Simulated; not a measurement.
# Cs2AgAuCl6, PBE: a self-consistent calculation at fixed positions

Program: an electronic-structure code (development build), plane waves with its own PAW datasets. The cell is strained, with displaced atoms. It was generated, and needn't be a real material.

## Input

Lengths are in Å, energies in eV and positions fractional. Keys for the starting density, mixing and convergence are left out.

```yaml
crystal:
  lattice:
    - [0.03278, 5.163724, 5.205261]
    - [5.207292, 0.06779, 5.170251]
    - [5.229718, 5.151141, 0.045364]
  atoms:
    - { symbol: Cs, position: [0.247616, 0.274886, 0.248295] }
    - { symbol: Cs, position: [0.762338, 0.746443, 0.755815] }
    - { symbol: Ag, position: [0.504334, 0.510831, 0.500703] }
    - { symbol: Au, position: [0.982156, 0.992129, 0.003959] }
    - { symbol: Cl, position: [0.76042, 0.234318, 0.240325] }
    - { symbol: Cl, position: [0.23977, 0.754204, 0.244928] }
    - { symbol: Cl, position: [0.241829, 0.750354, 0.760423] }
    - { symbol: Cl, position: [0.763875, 0.23759, 0.757146] }
    - { symbol: Cl, position: [0.239758, 0.235112, 0.790018] }
    - { symbol: Cl, position: [0.783533, 0.745841, 0.249075] }
kpoints:
  mp_grid: { grid: [3, 3, 3], shift: [0.5, 0.0, 0.5] }
magnetization:
  spin_polarized: false
scf:
  occupations: { method: fermi_dirac }
  lower_state_search: "off"
hamiltonian:
  pseudopotentials: { kind: paw }
  xc: pbe
basis:
  ecutwfc: 420
```

## Result

- Free energy: -38568.4746 eV per cell, -3856.8475 eV per atom (its zero depends on the PAW datasets)
- Energy extrapolated to zero smearing: -38568.4308 eV per cell
- Valence electrons: 98
- k-points at the start of the run: 14
- Spin: not polarised

Electrons near each atom are the smooth valence density's integral over a sphere (radii in Å: Cs 1.40, Ag 1.40, Au 1.40, Cl 1.28). The spheres may overlap, only waves up to 11 Å⁻¹ are summed, and the values aren't ionic charges.

| Atom | Electrons |
|---|---|
| Cs 1 | 6.69 |
| Cs 2 | 6.69 |
| Ag 3 | 17.84 |
| Au 4 | 17.84 |
| Cl 5 | 6.20 |
| Cl 6 | 6.19 |
| Cl 7 | 6.21 |
| Cl 8 | 6.24 |
| Cl 9 | 6.17 |
| Cl 10 | 6.28 |

Long-wave Fourier components of the smooth valence density, as the integral over the cell of the density times exp(-iG·r), in electrons:

| h k l | d, Å | Re | Im |
|---|---|---|---|
| 1 1 1 | 6.018 | 1.71 | 3.78 |
| 1 0 0 | 5.968 | 3.36 | 2.08 |
| 0 0 1 | 5.948 | 2.65 | -0.52 |
| 0 1 0 | 5.913 | 0.10 | 2.07 |
| 0 1 1 | 5.202 | 31.3 | -0.84 |
| 1 1 0 | 5.165 | 31.2 | 2.93 |
| 1 0 1 | 5.123 | 31.0 | -0.69 |
| 1 1 2 | 3.670 | 26.6 | -3.60 |
| 1 2 1 | 3.668 | 26.5 | -1.16 |
| 2 1 1 | 3.666 | 26.8 | 2.46 |
| 1 0 -1 | 3.662 | 27.3 | 0.93 |
| 1 -1 0 | 3.631 | 26.8 | 1.37 |
| 0 1 -1 | 3.609 | 26.9 | -1.77 |
| 1 2 2 | 3.146 | -2.73 | 4.27 |

This state isn't known to be the ground state.
